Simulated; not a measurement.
# Fe2TiSe4, r2SCAN +U with spin-orbit coupling: a self-consistent calculation at fixed positions

Program: an electronic-structure code (development build), plane waves with its own PAW datasets. The cell is a known structure type with other elements put in, at an estimated volume. It was generated, and needn't be a real material.

## Input

Lengths are in Å, energies in eV and positions fractional. Keys for the starting density, mixing and convergence are left out.

```yaml
crystal:
  lattice:
    - [0.0, 5.537463, 0.0]
    - [5.537463, 0.0, 0.0]
    - [2.768731, 2.768731, -5.002188]
  atoms:
    - { symbol: Fe, position: [0.5, 0.5, 0.0], spin: 4, spin_axis: [0.43585, 0.43585, -0.78744] }
    - { symbol: Fe, position: [0.75, 0.25, 0.5], spin: -4, spin_axis: [0.43585, 0.43585, -0.78744] }
    - { symbol: Ti, position: [0.0, 0.0, 0.0], spin: 1, spin_axis: [0.43585, 0.43585, -0.78744] }
    - { symbol: Se, position: [0.4, 0.41, 0.72] }
    - { symbol: Se, position: [0.59, 0.12, 0.28] }
    - { symbol: Se, position: [0.88, 0.87, 0.72] }
    - { symbol: Se, position: [0.13, 0.6, 0.28] }
kpoints:
  mp_grid: { grid: [4, 4, 4], shift: [0.0, 0.0, 0.5] }
magnetization:
  noncollinear: true
  spin_orbit: true
scf:
  occupations: { method: fermi_dirac }
hamiltonian:
  pseudopotentials: { kind: paw_fr }
  xc: r2scan
  hubbard:
    projectors: all-electron-ortho-atomic
    sites: [{ species: Fe, l: d, u_eff: 5.93 }]
basis:
  ecutwfc: 500
```

## Result

- Free energy: -33371.7876 eV per cell, -4767.3982 eV per atom (its zero depends on the PAW datasets)
- Energy extrapolated to zero smearing: -33371.7872 eV per cell
- Valence electrons: 108
- k-points at the start of the run: 64
- Spin: spinor wavefunctions
- Total spin moment of the cell: about (0.0, 0.0, 0.0) μB

Electrons near each atom are the smooth valence density's integral over a sphere (radii in Å: Fe 1.40, Ti 1.40, Se 1.40). The spheres may overlap, only waves up to 11 Å⁻¹ are summed, and the values aren't ionic charges. The spin moments are the program's own, under a smooth weight round each atom that overlaps its neighbours', so an atom can show some of a neighbour's spin and they needn't add up to the total.

| Atom | Electrons | Spin moment (x, y, z), μB |
|---|---|---|
| Fe 1 | 15.63 | 1.45, 1.45, -2.62 |
| Fe 2 | 15.76 | -1.44, -1.44, 2.60 |
| Ti 3 | 10.74 | -0.01, 0.00, 0.01 |
| Se 4 | 15.33 | 0.00, 0.00, 0.00 |
| Se 5 | 15.33 | 0.00, 0.00, 0.00 |
| Se 6 | 15.33 | 0.00, 0.00, 0.00 |
| Se 7 | 15.33 | 0.00, 0.00, 0.00 |

Eigenvalues of the Hubbard occupation matrices (spin and orbital together):

- Fe 1 3d: 0.05 0.08 0.11 0.14 0.97 0.99 0.99 0.99 0.99 1.00
- Fe 2 3d: 0.06 0.11 0.12 0.12 0.97 0.98 0.99 0.99 0.99 1.00

Long-wave Fourier components of the smooth valence density, as its integral over the cell times exp(-iG·r), in electrons:

| h k l | d, Å | Re | Im |
|---|---|---|---|
| 0 0 1 | 5.002 | -0.73 | 0.00 |
| 0 1 0 | 4.845 | -7.51 | -12.3 |
| 1 0 0 | 4.845 | -7.49 | 12.4 |
| 0 1 1 | 4.845 | -7.51 | 12.4 |
| 1 0 1 | 4.845 | -7.49 | -12.4 |
| 1 -1 0 | 3.916 | 8.85 | 0.00 |
| 1 1 1 | 3.916 | 8.84 | 0.00 |
| 1 1 0 | 3.083 | 30.2 | 43.5 |
| 1 -1 1 | 3.083 | 30.2 | 43.5 |
| 1 -1 -1 | 3.083 | 30.2 | -43.5 |
| 1 1 2 | 3.083 | 30.2 | -43.5 |
| 0 1 -1 | 2.857 | -0.59 | 11.7 |
| 1 0 -1 | 2.857 | -0.55 | -11.7 |
| 0 1 2 | 2.857 | -0.59 | -11.7 |

This state isn't known to be the ground state.
